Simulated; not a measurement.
# IrO6Yb2Ca, LDA: a self-consistent calculation at fixed positions

Program: an electronic-structure code (development build), plane waves with its own PAW datasets. The cell is a known structure type with other elements put in, then strained and with its atoms displaced. It was generated, and needn't be a real material.

## Input

Lengths are in Å, energies in eV and positions fractional. Keys for the starting density, mixing and convergence are left out.

```yaml
crystal:
  lattice:
    - [0.05247, 4.202957, 4.005693]
    - [4.048331, 0.045352, 4.012812]
    - [3.96834, 4.130084, 0.125343]
  atoms:
    - { symbol: Ir, position: [0.503123, 0.535588, 0.45771] }
    - { symbol: O, position: [0.745732, 0.245082, 0.276718] }
    - { symbol: O, position: [0.252175, 0.726307, 0.271514] }
    - { symbol: O, position: [0.250646, 0.721095, 0.699613] }
    - { symbol: O, position: [0.740177, 0.282648, 0.728503] }
    - { symbol: O, position: [0.272687, 0.253466, 0.729486] }
    - { symbol: O, position: [0.717783, 0.772163, 0.265926] }
    - { symbol: Yb, position: [0.227199, 0.252706, 0.268327] }
    - { symbol: Yb, position: [0.737507, 0.734534, 0.756365] }
    - { symbol: Ca, position: [0.976972, 0.999348, 0.005022] }
kpoints:
  mp_grid: { grid: [4, 4, 4], shift: [0.0, 0.0, 0.0] }
magnetization:
  spin_polarized: false
scf:
  occupations: { method: fermi_dirac }
  lower_state_search: "off"
hamiltonian:
  pseudopotentials: { kind: paw }
  xc: lda
basis:
  ecutwfc: 420
```

## Result

- Free energy: -43892.6471 eV per cell, -4389.2647 eV per atom (its zero depends on the PAW datasets)
- Energy extrapolated to zero smearing: -43892.4308 eV per cell
- Valence electrons: 111
- k-points at the start of the run: 36
- Spin: not polarised

Electrons near each atom are the smooth valence density's integral over a sphere (radii in Å: Ir 1.40, O 0.95, Yb 1.40, Ca 1.40). The spheres may overlap, only waves up to 11 Å⁻¹ are summed, and the values aren't ionic charges.

| Atom | Electrons |
|---|---|
| Ir 1 | 17.66 |
| O 2 | 5.69 |
| O 3 | 5.72 |
| O 4 | 5.83 |
| O 5 | 5.61 |
| O 6 | 5.61 |
| O 7 | 5.82 |
| Yb 8 | 21.82 |
| Yb 9 | 21.83 |
| Ca 10 | 9.42 |

Long-wave Fourier components of the smooth valence density, as its integral over the cell times exp(-iG·r), in electrons:

| h k l | d, Å | Re | Im |
|---|---|---|---|
| 1 1 1 | 4.731 | -6.14 | 0.08 |
| 0 1 0 | 4.661 | -9.45 | 2.58 |
| 1 0 0 | 4.644 | -6.65 | 1.45 |
| 0 0 1 | 4.535 | -11.6 | -3.62 |
| 1 0 1 | 4.142 | -8.85 | 3.61 |
| 0 1 1 | 3.980 | -7.48 | -0.98 |
| 1 1 0 | 3.944 | -8.38 | -5.85 |
| 2 1 1 | 2.899 | 37.2 | 8.93 |
| 1 -1 0 | 2.881 | 37.8 | 6.22 |
| 1 1 2 | 2.859 | 38.9 | 0.85 |
| 1 2 1 | 2.850 | 38.1 | 0.76 |
| 0 1 -1 | 2.815 | 36.5 | 0.94 |
| 1 0 -1 | 2.756 | 36.4 | 4.80 |
| 2 1 2 | 2.501 | -7.87 | -2.25 |

This state isn't known to be the ground state.
